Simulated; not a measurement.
# Sr3Be2O8, r2SCAN: a self-consistent calculation at fixed positions

Program: an electronic-structure code (development build), plane waves with its own PAW datasets. The cell is a known structure type with other elements put in, at an estimated volume, with no exact symmetry. It was generated, and needn't be a real material.

## Input

Lengths are in Å, energies in eV and positions fractional. Keys for the starting density, mixing and convergence are left out.

```yaml
crystal:
  lattice:
    - [2.77785304, 4.77488417, -0.07945078]
    - [-2.72542774, 4.7446174, -0.04068419]
    - [-0.06445329, -3.2572212, 6.71419222]
  atoms:
    - { symbol: Sr, position: [0.016281, 0.986478, 0.017953] }
    - { symbol: Sr, position: [0.209068, 0.233493, 0.604382] }
    - { symbol: Sr, position: [0.800161, 0.806886, 0.38585] }
    - { symbol: Be, position: [0.376447, 0.393428, 0.204473] }
    - { symbol: Be, position: [0.596816, 0.589076, 0.785535] }
    - { symbol: O, position: [0.310849, 0.335819, 0.977831] }
    - { symbol: O, position: [0.691548, 0.663121, 0.012398] }
    - { symbol: O, position: [0.758086, 0.199661, 0.668346] }
    - { symbol: O, position: [0.736702, 0.733095, 0.700761] }
    - { symbol: O, position: [0.243037, 0.74014, 0.693864] }
    - { symbol: O, position: [0.267638, 0.762348, 0.326848] }
    - { symbol: O, position: [0.7872, 0.248249, 0.317081] }
    - { symbol: O, position: [0.244521, 0.3204, 0.339175] }
kpoints:
  mp_grid: { grid: [4, 4, 3], shift: [0.5, 0.5, 0.5] }
magnetization:
  spin_polarized: false
scf:
  occupations: { method: cold, width: 0.0128 }
  lower_state_search: "off"
hamiltonian:
  pseudopotentials: { kind: paw }
  xc: r2scan
basis:
  ecutwfc: 500
```

## Result

- Free energy: -15401.0126 eV per cell, -1184.6933 eV per atom (its zero depends on the PAW datasets)
- Energy extrapolated to zero smearing: -15401.0125 eV per cell
- Valence electrons: 82
- k-points at the start of the run: 24
- Spin: not polarised

Electrons near each atom are the smooth valence density's integral over a sphere (radii in Å: Sr 1.40, Be 1.31, O 0.95). The spheres may overlap, only waves up to 11 Å⁻¹ are summed, and the values aren't ionic charges.

| Atom | Electrons |
|---|---|
| Sr 1 | 7.97 |
| Sr 2 | 8.13 |
| Sr 3 | 8.10 |
| Be 4 | 3.78 |
| Be 5 | 4.09 |
| O 6 | 5.57 |
| O 7 | 5.56 |
| O 8 | 5.47 |
| O 9 | 5.48 |
| O 10 | 5.51 |
| O 11 | 5.50 |
| O 12 | 5.48 |
| O 13 | 5.57 |

Long-wave Fourier components of the smooth valence density, as its integral over the cell times exp(-iG·r), in electrons:

| h k l | d, Å | Re | Im |
|---|---|---|---|
| 0 0 1 | 6.672 | -7.03 | -0.24 |
| 1 1 -1 | 4.656 | 0.32 | -0.22 |
| 1 0 0 | 4.629 | 5.95 | -1.07 |
| 0 1 0 | 4.613 | 1.45 | 0.78 |
| 1 0 -1 | 4.360 | 0.23 | 2.49 |
| 0 1 -1 | 4.286 | 0.60 | 2.28 |
| 1 1 0 | 4.256 | -0.07 | 2.62 |
| 1 1 -2 | 3.492 | -3.30 | 1.65 |
| 0 1 1 | 3.441 | -3.57 | 2.31 |
| 1 0 1 | 3.417 | -2.85 | -1.30 |
| 0 0 2 | 3.336 | -2.50 | 1.36 |
| 1 0 -2 | 3.109 | 1.74 | -1.27 |
| 0 1 -2 | 3.060 | 3.91 | -0.51 |
| 1 1 1 | 3.026 | 3.86 | -3.04 |

This state isn't known to be the ground state.
